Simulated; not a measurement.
# SeCH2, r2SCAN: a self-consistent calculation at fixed positions

Program: an electronic-structure code (development build), plane waves with its own PAW datasets. The system is an isolated atom, molecule or cluster in a periodic box.

## Input

Lengths are in Å, energies in eV and positions fractional. Keys for the starting density, mixing and convergence are left out.

```yaml
crystal:
  lattice:
    - [9.490169, 0.0, 0.0]
    - [0.0, 9.350362, 0.0]
    - [0.0, 0.0, 9.589097]
  atoms:
    - { symbol: Se, position: [0.515685354, 0.611004849, 0.563761668], spin: 0.0 }
    - { symbol: C, position: [0.589933896, 0.512027556, 0.407657458], spin: 2.0 }
    - { symbol: H, position: [0.403036263, 0.518042543, 0.592342542], spin: 0.0 }
    - { symbol: H, position: [0.596963737, 0.388995151, 0.429678767], spin: 0.0 }
kpoints:
  mp_grid: { grid: [1, 1, 1], shift: [0.0, 0.0, 0.0] }
magnetization:
  spin_polarized: true
scf:
  occupations: { method: fermi_dirac }
hamiltonian:
  pseudopotentials: { kind: paw }
  xc: r2scan
basis:
  ecutwfc: 500
```

## Result

- Free energy: -5757.3517 eV per cell, -1439.3379 eV per atom (its zero depends on the PAW datasets)
- Energy extrapolated to zero smearing: -5757.3517 eV per cell
- Valence electrons: 22
- k-points at the start of the run: 1
- Spin: collinear
- Total spin moment of the cell: about 0.0 μB

Electrons near each atom are the smooth valence density's integral over a sphere (radii in Å: Se 1.40, C 1.06, H 0.66). The spheres may overlap, only waves up to 11 Å⁻¹ are summed, and the values aren't ionic charges. The spin moments are the program's own, from other spheres that don't overlap.

| Atom | Electrons | Spin moment, μB |
|---|---|---|
| Se 1 | 15.36 | -0.01 |
| C 2 | 3.59 | 0.04 |
| H 3 | 0.76 | 0.03 |
| H 4 | 0.78 | -0.02 |

Long-wave Fourier components of the smooth valence density, as its integral over the cell times exp(-iG·r), in electrons:

| h k l | d, Å | Re | Im |
|---|---|---|---|
| 0 0 1 | 9.589 | -18.8 | 3.86 |
| 1 0 0 | 9.490 | -19.9 | 3.62 |
| 0 1 0 | 9.350 | -17.1 | 9.66 |
| 1 0 1 | 6.745 | 18.2 | -7.00 |
| 1 0 -1 | 6.745 | 16.1 | 1.08 |
| 0 1 1 | 6.694 | 10.9 | -11.0 |
| 0 1 -1 | 6.694 | 18.3 | -5.97 |
| 1 1 0 | 6.661 | 14.7 | -12.2 |
| 1 -1 0 | 6.661 | 16.1 | 6.21 |
| 1 1 1 | 5.470 | -10.1 | 12.9 |
| 1 1 -1 | 5.470 | -15.2 | 8.20 |
| 1 -1 1 | 5.470 | -18.4 | -2.61 |
| 1 -1 -1 | 5.470 | -9.24 | -8.73 |
| 0 0 2 | 4.795 | 11.4 | -6.82 |

This state isn't known to be the ground state.
